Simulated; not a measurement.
# Cl4Co2Mo, PBE +U: a self-consistent calculation at fixed positions

Program: an electronic-structure code (development build), plane waves with its own PAW datasets. The cell is a known structure type with other elements put in, then strained and with its atoms displaced. It was generated, and needn't be a real material.

## Input

Lengths are in Å, energies in eV and positions fractional. Keys for the starting density, mixing and convergence are left out.

```yaml
crystal:
  lattice:
    - [0.030955, -0.029669, 3.90069]
    - [4.074162, -0.004192, 0.032449]
    - [2.013094, 8.226974, -1.997257]
  atoms:
    - { symbol: Cl, position: [0.951616, 0.55514, 0.888541], spin: 0.0 }
    - { symbol: Cl, position: [0.074625, 0.433159, 0.114672], spin: 0.0 }
    - { symbol: Cl, position: [0.363752, 0.62091, 0.749927], spin: 0.0 }
    - { symbol: Cl, position: [0.61015, 0.376493, 0.241739], spin: 0.0 }
    - { symbol: Co, position: [0.172436, 0.82222, 0.356136], spin: 3.0 }
    - { symbol: Co, position: [0.812407, 0.179707, 0.637954], spin: 3.0 }
    - { symbol: Mo, position: [0.502502, 0.013057, 0.989546], spin: -2.0 }
kpoints:
  mp_grid: { grid: [5, 5, 3], shift: [0.0, 0.5, 0.5] }
magnetization:
  spin_polarized: true
scf:
  occupations: { method: fermi_dirac }
  lower_state_search: "off"
hamiltonian:
  pseudopotentials: { kind: paw }
  xc: pbe
  hubbard:
    projectors: all-electron-ortho-atomic
    sites: [{ species: Co, l: d, u_eff: 5.63 }]
basis:
  ecutwfc: 420
```

## Result

- Free energy: -19508.2685 eV per cell, -2786.8955 eV per atom (its zero depends on the PAW datasets)
- Energy extrapolated to zero smearing: -19508.2221 eV per cell
- Valence electrons: 76
- k-points at the start of the run: 38
- Spin: collinear
- Total spin moment of the cell: about -0.3 μB

Electrons near each atom are the smooth valence density's integral over a sphere (radii in Å: Cl 1.28, Co 1.39, Mo 1.40). The spheres may overlap, only waves up to 11 Å⁻¹ are summed, and the values aren't ionic charges. The spin moments are the program's own, from other spheres that don't overlap.

| Atom | Electrons | Spin moment, μB |
|---|---|---|
| Cl 1 | 6.88 | -0.04 |
| Cl 2 | 6.92 | -0.04 |
| Cl 3 | 6.39 | -0.02 |
| Cl 4 | 6.43 | -0.02 |
| Co 5 | 15.87 | 1.96 |
| Co 6 | 15.86 | 1.97 |
| Mo 7 | 12.33 | -3.23 |

Long-wave Fourier components of the smooth valence density, as its integral over the cell times exp(-iG·r), in electrons:

| h k l | d, Å | Re | Im |
|---|---|---|---|
| 0 0 1 | 8.213 | 2.10 | 0.38 |
| 0 0 2 | 4.107 | -3.95 | 0.57 |
| 0 1 0 | 3.956 | 6.65 | -1.24 |
| 0 1 1 | 3.952 | 6.30 | -0.49 |
| 1 0 -1 | 3.808 | 4.51 | 0.16 |
| 1 0 0 | 3.782 | 4.18 | -0.50 |
| 0 1 -1 | 3.271 | -15.4 | -0.87 |
| 0 1 2 | 3.265 | -15.6 | -0.13 |
| 1 0 -2 | 3.200 | -24.4 | 0.83 |
| 1 0 1 | 3.154 | -24.7 | -1.85 |
| 1 1 0 | 2.840 | 17.2 | 2.59 |
| 1 -1 -1 | 2.795 | 17.1 | 1.80 |
| 0 0 3 | 2.738 | 24.5 | 2.63 |
| 1 1 -1 | 2.694 | -25.9 | 0.97 |

This state isn't known to be the ground state.
